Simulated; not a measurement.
# PrGe2Pd2, PBE: a self-consistent calculation at fixed positions

Program: an electronic-structure code (development build), plane waves with its own PAW datasets. The cell is a known structure type with other elements put in, at an estimated volume. It was generated, and needn't be a real material.

## Input

Lengths are in Å, energies in eV and positions fractional. Keys for the starting density, mixing and convergence are left out.

```yaml
crystal:
  lattice:
    - [0.0, 4.416591, 0.0]
    - [4.416591, 0.0, 0.0]
    - [2.208295, 2.208295, -5.155146]
  atoms:
    - { symbol: Pr, position: [0.0, 0.0, 0.0], spin: 2.0 }
    - { symbol: Ge, position: [0.375, 0.375, 0.25] }
    - { symbol: Ge, position: [0.625, 0.625, 0.75] }
    - { symbol: Pd, position: [0.75, 0.25, 0.5], spin: 1.0 }
    - { symbol: Pd, position: [0.25, 0.75, 0.5], spin: 1.0 }
kpoints:
  mp_grid: { grid: [5, 5, 4], shift: [0.0, 0.0, 0.5] }
magnetization:
  spin_polarized: true
scf:
  occupations: { method: fermi_dirac, width: 0.0589 }
hamiltonian:
  pseudopotentials: { kind: paw }
  xc: pbe
basis:
  ecutwfc: 420
```

## Result

- Free energy: -29474.1816 eV per cell, -5894.8363 eV per atom (its zero depends on the PAW datasets)
- Energy extrapolated to zero smearing: -29474.1357 eV per cell
- Valence electrons: 77
- k-points at the start of the run: 50 (the crystal's symmetry wasn't imposed)
- Spin: collinear
- Total spin moment of the cell: about 2.3 μB

Electrons near each atom are the smooth valence density's integral over a sphere (radii in Å: Pr 1.40, Ge 1.40, Pd 1.40). The spheres may overlap, only waves up to 11 Å⁻¹ are summed, and the values aren't ionic charges. The spin moments are the program's own, from other spheres that don't overlap.

| Atom | Electrons | Spin moment, μB |
|---|---|---|
| Pr 1 | 10.34 | 2.20 |
| Ge 2 | 13.05 | -0.01 |
| Ge 3 | 13.05 | -0.01 |
| Pd 4 | 17.36 | -0.01 |
| Pd 5 | 17.36 | -0.01 |

Long-wave Fourier components of the smooth valence density, as its integral over the cell times exp(-iG·r), in electrons:

| h k l | d, Å | Re | Im |
|---|---|---|---|
| 0 0 1 | 5.155 | -21.4 | 0.00 |
| 0 1 0 | 4.060 | -7.94 | 0.00 |
| 1 0 0 | 4.060 | -7.95 | 0.00 |
| 0 1 1 | 4.060 | -7.95 | 0.00 |
| 1 0 1 | 4.060 | -7.94 | 0.00 |
| 1 -1 0 | 3.123 | 1.57 | 0.00 |
| 1 1 1 | 3.123 | 1.57 | 0.00 |
| 0 1 -1 | 2.712 | 17.6 | 0.00 |
| 1 0 -1 | 2.712 | 17.6 | 0.00 |
| 0 1 2 | 2.712 | 17.6 | 0.00 |
| 1 0 2 | 2.712 | 17.6 | 0.00 |
| 1 1 0 | 2.671 | 25.7 | 0.00 |
| 1 -1 1 | 2.671 | 25.7 | 0.00 |
| 1 -1 -1 | 2.671 | 25.7 | 0.00 |

This state isn't known to be the ground state. An open f shell has many self-consistent states, and a run often ends in a higher one.
